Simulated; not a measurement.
# Se8Si6Sb2, r2SCAN: a self-consistent calculation at fixed positions

Program: an electronic-structure code (development build), plane waves with its own PAW datasets. The cell is a known structure type with other elements put in, then strained and with its atoms displaced. It was generated, and needn't be a real material.

## Input

Lengths are in Å, energies in eV and positions fractional. Keys for the starting density, mixing and convergence are left out.

```yaml
crystal:
  lattice:
    - [6.022417, -0.035175, 0.008407]
    - [-1.502611, 5.82532, -0.058109]
    - [-1.628456, -1.404941, 11.027007]
  atoms:
    - { symbol: Se, position: [0.522407, 0.064874, 0.059509] }
    - { symbol: Si, position: [0.026494, 0.965694, 0.479379] }
    - { symbol: Sb, position: [0.822526, 0.266633, 0.733723] }
    - { symbol: Se, position: [0.989918, 0.450518, 0.582989] }
    - { symbol: Si, position: [0.565963, 0.500739, 0.975079] }
    - { symbol: Si, position: [0.486779, 0.511198, 0.49159] }
    - { symbol: Se, position: [0.085291, 0.208848, 0.255865] }
    - { symbol: Se, position: [0.816661, 0.895849, 0.722204] }
    - { symbol: Si, position: [0.984575, 0.982341, 0.004779] }
    - { symbol: Sb, position: [0.708186, 0.222238, 0.246083] }
    - { symbol: Se, position: [0.558703, 0.041194, 0.384507] }
    - { symbol: Se, position: [0.028452, 0.435127, 0.916392] }
    - { symbol: Se, position: [0.712004, 0.591125, 0.263049] }
    - { symbol: Si, position: [0.231713, 0.692801, 0.19842] }
    - { symbol: Se, position: [0.468735, 0.299374, 0.718234] }
    - { symbol: Si, position: [0.30766, 0.797222, 0.771763] }
kpoints:
  mp_grid: { grid: [3, 3, 2], shift: [0.0, 0.5, 0.5] }
magnetization:
  spin_polarized: false
scf:
  occupations: { method: fermi_dirac, width: 0.0711 }
  lower_state_search: "off"
hamiltonian:
  pseudopotentials: { kind: paw }
  xc: r2scan
basis:
  ecutwfc: 500
```

## Result

- Free energy: -60639.6387 eV per cell, -3789.9774 eV per atom (its zero depends on the PAW datasets)
- Energy extrapolated to zero smearing: -60639.5548 eV per cell
- Valence electrons: 182
- k-points at the start of the run: 9
- Spin: not polarised

Electrons near each atom are the smooth valence density's integral over a sphere (radii in Å: Se 1.40, Si 1.40, Sb 1.40). The spheres may overlap, only waves up to 11 Å⁻¹ are summed, and the values aren't ionic charges.

| Atom | Electrons |
|---|---|
| Se 1 | 15.22 |
| Si 2 | 2.58 |
| Sb 3 | 14.01 |
| Se 4 | 15.11 |
| Si 5 | 2.65 |
| Si 6 | 2.59 |
| Se 7 | 15.17 |
| Se 8 | 15.22 |
| Si 9 | 2.64 |
| Sb 10 | 14.10 |
| Se 11 | 15.32 |
| Se 12 | 15.20 |
| Se 13 | 15.25 |
| Si 14 | 2.63 |
| Se 15 | 15.29 |
| Si 16 | 2.62 |

Long-wave Fourier components of the smooth valence density, as its integral over the cell times exp(-iG·r), in electrons:

| h k l | d, Å | Re | Im |
|---|---|---|---|
| 0 0 1 | 11.015 | -4.24 | -1.05 |
| 0 1 0 | 5.762 | -0.54 | -48.6 |
| 1 0 0 | 5.734 | 3.36 | 41.0 |
| 0 0 2 | 5.508 | -46.7 | -4.88 |
| 1 0 -1 | 5.492 | -4.13 | -25.2 |
| 0 1 -1 | 5.419 | 2.89 | 13.4 |
| 0 1 1 | 4.841 | 1.30 | -14.7 |
| 1 -1 0 | 4.767 | -31.1 | 5.72 |
| 1 0 1 | 4.760 | -0.14 | 9.88 |
| 1 -1 -1 | 4.425 | -0.12 | -0.51 |
| 1 0 -2 | 4.369 | -3.09 | -28.8 |
| 1 -1 1 | 4.326 | -9.59 | 0.82 |
| 0 1 -2 | 4.285 | 2.45 | 18.6 |
| 0 1 2 | 3.735 | -4.76 | 20.1 |

This state isn't known to be the ground state.
